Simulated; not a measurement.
# Ir4Ge3Ce2In, PBE: a self-consistent calculation at fixed positions

Program: an electronic-structure code (development build), plane waves with its own PAW datasets. The cell is a crystal's, with a point defect. It was generated, and needn't be a real material.

## Input

Lengths are in Å, energies in eV and positions fractional. Keys for the starting density, mixing and convergence are left out.

```yaml
crystal:
  lattice:
    - [4.328773, 0.006007, 0.051692]
    - [0.006007, 4.190832, -0.000825]
    - [0.123013, -0.001962, 10.10835]
  atoms:
    - { symbol: Ir, position: [0.016566, 0.028047, 0.004477] }
    - { symbol: Ir, position: [0.489747, 0.497181, 0.994875] }
    - { symbol: Ge, position: [0.99401, 0.485084, 0.862542] }
    - { symbol: Ge, position: [0.508445, 0.96213, 0.150311] }
    - { symbol: Ce, position: [0.003117, 0.52525, 0.257892] }
    - { symbol: Ce, position: [0.482564, 0.978573, 0.723056] }
    - { symbol: In, position: [0.973195, 0.010335, 0.506186] }
    - { symbol: Ge, position: [0.517376, 0.511238, 0.514332] }
    - { symbol: Ir, position: [0.999324, 0.52628, 0.649245] }
    - { symbol: Ir, position: [0.484984, 0.992666, 0.366058] }
kpoints:
  mp_grid: { grid: [4, 4, 2], shift: [0.0, 0.0, 0.0] }
magnetization:
  spin_polarized: false
scf:
  occupations: { method: fermi_dirac }
  lower_state_search: "off"
hamiltonian:
  pseudopotentials: { kind: paw }
  xc: pbe
basis:
  ecutwfc: 420
```

## Result

- Free energy: -79379.5739 eV per cell, -7937.9574 eV per atom (its zero depends on the PAW datasets)
- Energy extrapolated to zero smearing: -79379.3802 eV per cell
- Valence electrons: 147
- k-points at the start of the run: 20
- Spin: not polarised

Electrons near each atom are the smooth valence density's integral over a sphere (radii in Å: Ir 1.40, Ge 1.40, Ce 1.40, In 1.40). The spheres may overlap, only waves up to 11 Å⁻¹ are summed, and the values aren't ionic charges.

| Atom | Electrons |
|---|---|
| Ir 1 | 15.95 |
| Ir 2 | 15.98 |
| Ge 3 | 13.77 |
| Ge 4 | 13.61 |
| Ce 5 | 9.31 |
| Ce 6 | 9.40 |
| In 7 | 12.07 |
| Ge 8 | 13.35 |
| Ir 9 | 16.54 |
| Ir 10 | 16.41 |

Long-wave Fourier components of the smooth valence density, as its integral over the cell times exp(-iG·r), in electrons:

| h k l | d, Å | Re | Im |
|---|---|---|---|
| 0 0 1 | 10.106 | 0.57 | 1.92 |
| 0 0 2 | 5.053 | 22.6 | -3.80 |
| 1 0 0 | 4.328 | -1.75 | -0.41 |
| 0 1 0 | 4.191 | -1.96 | 4.14 |
| 1 0 1 | 4.013 | 3.86 | 18.8 |
| 1 0 -1 | 3.944 | 4.54 | -25.4 |
| 0 1 -1 | 3.872 | -2.78 | 21.0 |
| 0 1 1 | 3.871 | 0.65 | -27.9 |
| 0 0 3 | 3.369 | 8.50 | 3.92 |
| 1 0 2 | 3.327 | -1.41 | 1.79 |
| 1 0 -2 | 3.248 | -4.02 | 0.41 |
| 0 1 -2 | 3.227 | -5.81 | -3.79 |
| 0 1 2 | 3.225 | 3.21 | -5.32 |
| 1 1 0 | 3.015 | -11.2 | -6.09 |

This state isn't known to be the ground state.
